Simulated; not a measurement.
# HfO2, r2SCAN: a self-consistent calculation at fixed positions

Program: an electronic-structure code (development build), plane waves with its own PAW datasets. The cell matches entry 9009016 of the Crystallography Open Database, at 0.971 times its volume per atom.

## Input

Lengths are in Å, energies in eV and positions fractional. Keys for the starting density, mixing and convergence are left out.

```yaml
crystal:
  lattice:
    - [0.0, 2.532188, 2.532188]
    - [2.532188, 0.0, 2.532188]
    - [2.532188, 2.532188, 0.0]
  atoms:
    - { symbol: Hf, position: [0.0, 0.0, 0.0] }
    - { symbol: O, position: [0.25, 0.25, 0.25] }
    - { symbol: O, position: [0.75, 0.75, 0.75] }
kpoints:
  mp_grid: { grid: [6, 6, 6], shift: [0.0, 0.0, 0.0] }
magnetization:
  spin_polarized: false
scf:
  occupations: { method: gaussian, width: 0.0286 }
  lower_state_search: "off"
hamiltonian:
  pseudopotentials: { kind: paw }
  xc: r2scan
basis:
  ecutwfc: 500
```

## Result

- Free energy: -16876.1902 eV per cell, -5625.3967 eV per atom (its zero depends on the PAW datasets)
- Energy extrapolated to zero smearing: -16876.1902 eV per cell
- Valence electrons: 38
- k-points at the start of the run: 16
- Spin: not polarised

Electrons near each atom are the smooth valence density's integral over a sphere (radii in Å: Hf 1.40, O 0.95). The spheres may overlap, only waves up to 11 Å⁻¹ are summed, and the values aren't ionic charges.

| Atom | Electrons |
|---|---|
| Hf 1 | 24.10 |
| O 2 | 5.86 |
| O 3 | 5.86 |

Long-wave Fourier components of the smooth valence density, as its integral over the cell times exp(-iG·r), in electrons:

| h k l | d, Å | Re | Im |
|---|---|---|---|
| 0 0 1 | 2.924 | 17.1 | 0.00 |
| 0 1 0 | 2.924 | 17.1 | 0.00 |
| 1 0 0 | 2.924 | 17.1 | 0.00 |
| 1 1 1 | 2.924 | 17.1 | 0.00 |
| 0 1 1 | 2.532 | 7.24 | 0.00 |
| 1 0 1 | 2.532 | 7.24 | 0.00 |
| 1 1 0 | 2.532 | 7.24 | 0.00 |
| 1 2 1 | 1.790 | 15.8 | 0.00 |
| 2 1 1 | 1.790 | 15.8 | 0.00 |
| 0 1 -1 | 1.790 | 15.8 | 0.00 |
| 1 0 -1 | 1.790 | 15.8 | 0.00 |
| 1 1 2 | 1.790 | 15.8 | 0.00 |
| 1 -1 0 | 1.790 | 15.8 | 0.00 |
| 0 1 2 | 1.527 | 8.11 | 0.00 |

This state isn't known to be the ground state.
